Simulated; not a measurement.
# Mn2, PBE with spin-orbit coupling: a self-consistent calculation at fixed positions

Program: an electronic-structure code (development build), plane waves with its own PAW datasets. The cell is a known structure type with other elements put in, at an estimated volume. It was generated, and needn't be a real material.

## Input

Lengths are in Å, energies in eV and positions fractional. Keys for the starting density, mixing and convergence are left out.

```yaml
crystal:
  lattice:
    - [3.06559877, 0.0910827, -0.07916278]
    - [-0.07292313, 3.01808281, 0.10427037]
    - [-0.07401552, 0.09014131, 3.12788657]
  atoms:
    - { symbol: Mn, position: [0.000359067, 0.002859464, 0.009701326], spin: 2.57, spin_axis: [0.0, 0.0, 1.0] }
    - { symbol: Mn, position: [0.498829238, 0.468914852, 0.517342831], spin: 2.57, spin_axis: [0.86603, 0.0, -0.5] }
kpoints:
  mp_grid: { grid: [6, 6, 6], shift: [0.0, 0.0, 0.0] }
magnetization:
  noncollinear: true
  spin_orbit: true
scf:
  occupations: { method: cold, width: 0.1217 }
hamiltonian:
  pseudopotentials: { kind: paw_fr }
  xc: pbe
basis:
  ecutwfc: 420
```

## Result

The moments were held by a constraint that the input above leaves out: spin_locking {"lock_directions": true}.

- Free energy: -7797.3203 eV per cell, -3898.6602 eV per atom (its zero depends on the PAW datasets)
- Energy extrapolated to zero smearing: -7797.3210 eV per cell
- Valence electrons: 30
- k-points at the start of the run: 216
- Spin: spinor wavefunctions
- Total spin moment of the cell: about (2.7, 0.0, 1.6) μB

Electrons near each atom are the smooth valence density's integral over a sphere (radii in Å: Mn 1.40). The spheres may overlap, only waves up to 11 Å⁻¹ are summed, and the values aren't ionic charges. The spin moments are the program's own, under a smooth weight round each atom that overlaps its neighbours', so an atom can show some of a neighbour's spin and they needn't add up to the total.

| Atom | Electrons | Spin moment (x, y, z), μB |
|---|---|---|
| Mn 1 | 14.40 | 0.03, 0.00, 2.89 |
| Mn 2 | 14.40 | 2.52, 0.00, -1.42 |

Long-wave Fourier components of the smooth valence density, as its integral over the cell times exp(-iG·r), in electrons:

| h k l | d, Å | Re | Im |
|---|---|---|---|
| 0 0 1 | 3.120 | 0.04 | 0.52 |
| 1 0 0 | 3.064 | 0.00 | -0.10 |
| 0 1 0 | 3.014 | 0.20 | -2.23 |
| 1 0 -1 | 2.242 | 16.6 | 1.45 |
| 0 1 1 | 2.241 | 16.6 | 0.06 |
| 1 1 0 | 2.157 | 15.9 | 1.45 |
| 1 -1 0 | 2.141 | 15.8 | -1.36 |
| 1 0 1 | 2.135 | 15.8 | -1.31 |
| 0 1 -1 | 2.102 | 15.3 | 2.68 |
| 1 -1 -1 | 1.835 | 0.00 | 1.06 |
| 1 1 1 | 1.784 | 0.01 | -1.14 |
| 1 1 -1 | 1.765 | 0.31 | -1.73 |
| 1 -1 1 | 1.703 | 0.26 | 1.53 |
| 0 0 2 | 1.560 | 10.9 | -1.88 |
